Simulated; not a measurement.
# Si2Au, PBE: a self-consistent calculation at fixed positions

Program: an electronic-structure code (development build), plane waves with its own PAW datasets. The cell is a known structure type with other elements put in, then strained and with its atoms displaced. It was generated, and needn't be a real material.

## Input

Lengths are in Å, energies in eV and positions fractional. Keys for the starting density, mixing and convergence are left out.

```yaml
crystal:
  lattice:
    - [3.558586, 0.032131, 0.017495]
    - [-1.751467, 3.059132, -0.024999]
    - [0.019612, -0.021037, 3.950915]
  atoms:
    - { symbol: Si, position: [0.325118, 0.678193, 0.514422] }
    - { symbol: Si, position: [0.678464, 0.344898, 0.519406] }
    - { symbol: Au, position: [0.986882, 0.014164, 0.985747] }
kpoints:
  mp_grid: { grid: [6, 6, 5], shift: [0.0, 0.5, 0.5] }
magnetization:
  spin_polarized: false
scf:
  occupations: { method: fermi_dirac }
  lower_state_search: "off"
hamiltonian:
  pseudopotentials: { kind: paw }
  xc: pbe
basis:
  ecutwfc: 420
```

## Result

- Free energy: -14417.8726 eV per cell, -4805.9575 eV per atom (its zero depends on the PAW datasets)
- Energy extrapolated to zero smearing: -14417.8541 eV per cell
- Valence electrons: 27
- k-points at the start of the run: 90
- Spin: not polarised

Electrons near each atom are the smooth valence density's integral over a sphere (radii in Å: Si 1.40, Au 1.40). The spheres may overlap, only waves up to 11 Å⁻¹ are summed, and the values aren't ionic charges.

| Atom | Electrons |
|---|---|
| Si 1 | 4.35 |
| Si 2 | 4.36 |
| Au 3 | 17.97 |

Long-wave Fourier components of the smooth valence density, as its integral over the cell times exp(-iG·r), in electrons:

| h k l | d, Å | Re | Im |
|---|---|---|---|
| 0 0 1 | 3.951 | 10.2 | 1.68 |
| 1 0 0 | 3.104 | 10.9 | 1.01 |
| 0 1 0 | 3.075 | 10.7 | -0.98 |
| 1 -1 0 | 3.056 | 10.4 | 1.95 |
| 1 0 1 | 2.445 | 9.77 | 1.58 |
| 0 1 -1 | 2.439 | 9.81 | -1.68 |
| 1 0 -1 | 2.437 | 9.90 | -0.04 |
| 1 -1 1 | 2.433 | 9.68 | 2.42 |
| 0 1 1 | 2.414 | 9.83 | -0.07 |
| 1 -1 -1 | 2.401 | 9.75 | 0.83 |
| 0 0 2 | 1.975 | 7.13 | 1.18 |
| 1 1 0 | 1.790 | 5.28 | 0.00 |
| 2 -1 0 | 1.779 | 5.04 | 1.39 |
| 1 -2 0 | 1.762 | 4.92 | 1.37 |

This state isn't known to be the ground state.
